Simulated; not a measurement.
# V2Cl2O2, PBE +U: a self-consistent calculation at fixed positions

Program: an electronic-structure code (development build), plane waves with its own PAW datasets. The cell matches entry 2106692 of the Crystallography Open Database, at 0.971 times its volume per atom.

## Input

Lengths are in Å, energies in eV and positions fractional. Keys for the starting density, mixing and convergence are left out.

```yaml
crystal:
  lattice:
    - [3.74359418, 0.0, 0.0]
    - [0.0, 3.26821714, 0.0]
    - [0.0, 0.0, 7.83381745]
  atoms:
    - { symbol: V, position: [0.0, 0.5, 0.1148] }
    - { symbol: V, position: [0.5, 0.0, 0.8852] }
    - { symbol: Cl, position: [0.0, 0.0, 0.3279] }
    - { symbol: Cl, position: [0.5, 0.5, 0.6721] }
    - { symbol: O, position: [0.0, 0.0, 0.9542] }
    - { symbol: O, position: [0.5, 0.5, 0.0458] }
kpoints:
  mp_grid: { grid: [5, 6, 3], shift: [0.5, 0.0, 0.0] }
magnetization:
  spin_polarized: true
scf:
  occupations: { method: fermi_dirac }
hamiltonian:
  pseudopotentials: { kind: paw }
  xc: pbe
  hubbard:
    projectors: all-electron-ortho-atomic
    sites: [{ species: V, l: d, u: 5.56, j: 0.49 }]
basis:
  ecutwfc: 420
```

## Result

- Free energy: -9118.8530 eV per cell, -1519.8088 eV per atom (its zero depends on the PAW datasets)
- Energy extrapolated to zero smearing: -9118.8530 eV per cell
- Valence electrons: 52
- k-points at the start of the run: 24
- Spin: collinear
- Total spin moment of the cell: about 4.0 μB

Electrons near each atom are the smooth valence density's integral over a sphere (radii in Å: V 1.40, Cl 1.28, O 0.95). The spheres may overlap, only waves up to 11 Å⁻¹ are summed, and the values aren't ionic charges. The spin moments are the program's own, from other spheres that don't overlap.

| Atom | Electrons | Spin moment, μB |
|---|---|---|
| V 1 | 12.66 | 1.50 |
| V 2 | 12.66 | 1.50 |
| Cl 3 | 6.33 | 0.00 |
| Cl 4 | 6.33 | 0.00 |
| O 5 | 5.84 | 0.01 |
| O 6 | 5.84 | 0.01 |

Long-wave Fourier components of the smooth valence density, as its integral over the cell times exp(-iG·r), in electrons:

| h k l | d, Å | Re | Im |
|---|---|---|---|
| 0 0 1 | 7.834 | 22.9 | 0.00 |
| 0 0 2 | 3.917 | 5.80 | 0.00 |
| 1 0 1 | 3.378 | 0.00 | -16.2 |
| 1 0 -1 | 3.378 | 0.00 | 16.2 |
| 0 1 1 | 3.016 | 0.00 | 7.03 |
| 0 1 -1 | 3.016 | 0.00 | -7.03 |
| 1 0 2 | 2.706 | 0.00 | -5.73 |
| 1 0 -2 | 2.706 | 0.00 | 5.73 |
| 0 0 3 | 2.611 | 2.61 | 0.00 |
| 0 1 2 | 2.509 | 0.00 | 22.7 |
| 0 1 -2 | 2.509 | 0.00 | -22.7 |
| 1 1 0 | 2.462 | -1.34 | 0.00 |
| 1 -1 0 | 2.462 | -1.34 | 0.00 |
| 1 1 1 | 2.349 | -5.07 | 0.00 |

This state isn't known to be the ground state.
